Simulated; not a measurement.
# BaSm2NiO5, PBE: a self-consistent calculation at fixed positions

Program: an electronic-structure code (development build), plane waves with its own PAW datasets. The cell is strained, with displaced atoms. It was generated, and needn't be a real material.

## Input

Lengths are in Å, energies in eV and positions fractional. Keys for the starting density, mixing and convergence are left out.

```yaml
crystal:
  lattice:
    - [0.007845, 5.829702, -0.037793]
    - [3.783583, 0.005083, -0.013173]
    - [1.915719, 2.954575, -5.790559]
  atoms:
    - { symbol: Ba, position: [0.994119, 0.990387, 0.995134] }
    - { symbol: Sm, position: [0.706516, 0.18903, 0.589976] }
    - { symbol: Sm, position: [0.317062, 0.829371, 0.428712] }
    - { symbol: Ni, position: [0.516608, 0.500248, 0.994549] }
    - { symbol: O, position: [0.130322, 0.335252, 0.275011] }
    - { symbol: O, position: [0.593679, 0.343943, 0.274415] }
    - { symbol: O, position: [0.881504, 0.655572, 0.70581] }
    - { symbol: O, position: [0.396004, 0.627837, 0.695351] }
    - { symbol: O, position: [0.482187, 0.017217, 0.995461] }
kpoints:
  mp_grid: { grid: [4, 5, 3], shift: [0.0, 0.0, 0.5] }
magnetization:
  spin_polarized: false
scf:
  occupations: { method: fermi_dirac }
  lower_state_search: "off"
hamiltonian:
  pseudopotentials: { kind: paw }
  xc: pbe
basis:
  ecutwfc: 420
```

## Result

- Free energy: -31116.0791 eV per cell, -3457.3421 eV per atom (its zero depends on the PAW datasets)
- Energy extrapolated to zero smearing: -31115.3806 eV per cell
- Valence electrons: 90
- k-points at the start of the run: 31
- Spin: not polarised

Electrons near each atom are the smooth valence density's integral over a sphere (radii in Å: Ba 1.40, Sm 1.40, Ni 1.38, O 0.95). The spheres may overlap, only waves up to 11 Å⁻¹ are summed, and the values aren't ionic charges.

| Atom | Electrons |
|---|---|
| Ba 1 | 7.37 |
| Sm 2 | 13.81 |
| Sm 3 | 14.06 |
| Ni 4 | 18.09 |
| O 5 | 5.59 |
| O 6 | 5.67 |
| O 7 | 5.65 |
| O 8 | 5.70 |
| O 9 | 5.71 |

Long-wave Fourier components of the smooth valence density, as its integral over the cell times exp(-iG·r), in electrons:

| h k l | d, Å | Re | Im |
|---|---|---|---|
| 0 0 1 | 5.765 | 1.18 | 1.83 |
| 1 0 1 | 5.229 | -19.9 | 2.18 |
| 1 0 0 | 5.175 | -24.5 | 1.32 |
| 0 1 1 | 3.602 | -16.7 | -2.33 |
| 0 1 0 | 3.587 | -8.01 | -1.45 |
| 1 0 2 | 3.228 | -2.68 | -1.47 |
| 1 0 -1 | 3.190 | 0.91 | 1.13 |
| 1 1 1 | 3.177 | -4.34 | 2.68 |
| 1 -1 0 | 3.170 | -2.76 | -2.39 |
| 2 0 1 | 2.915 | 19.3 | -5.57 |
| 0 0 2 | 2.882 | 14.1 | -2.08 |
| 1 1 2 | 2.798 | 27.4 | -5.80 |
| 1 -1 1 | 2.779 | 24.4 | -3.29 |
| 1 -1 -1 | 2.776 | 26.0 | -2.32 |

This state isn't known to be the ground state.
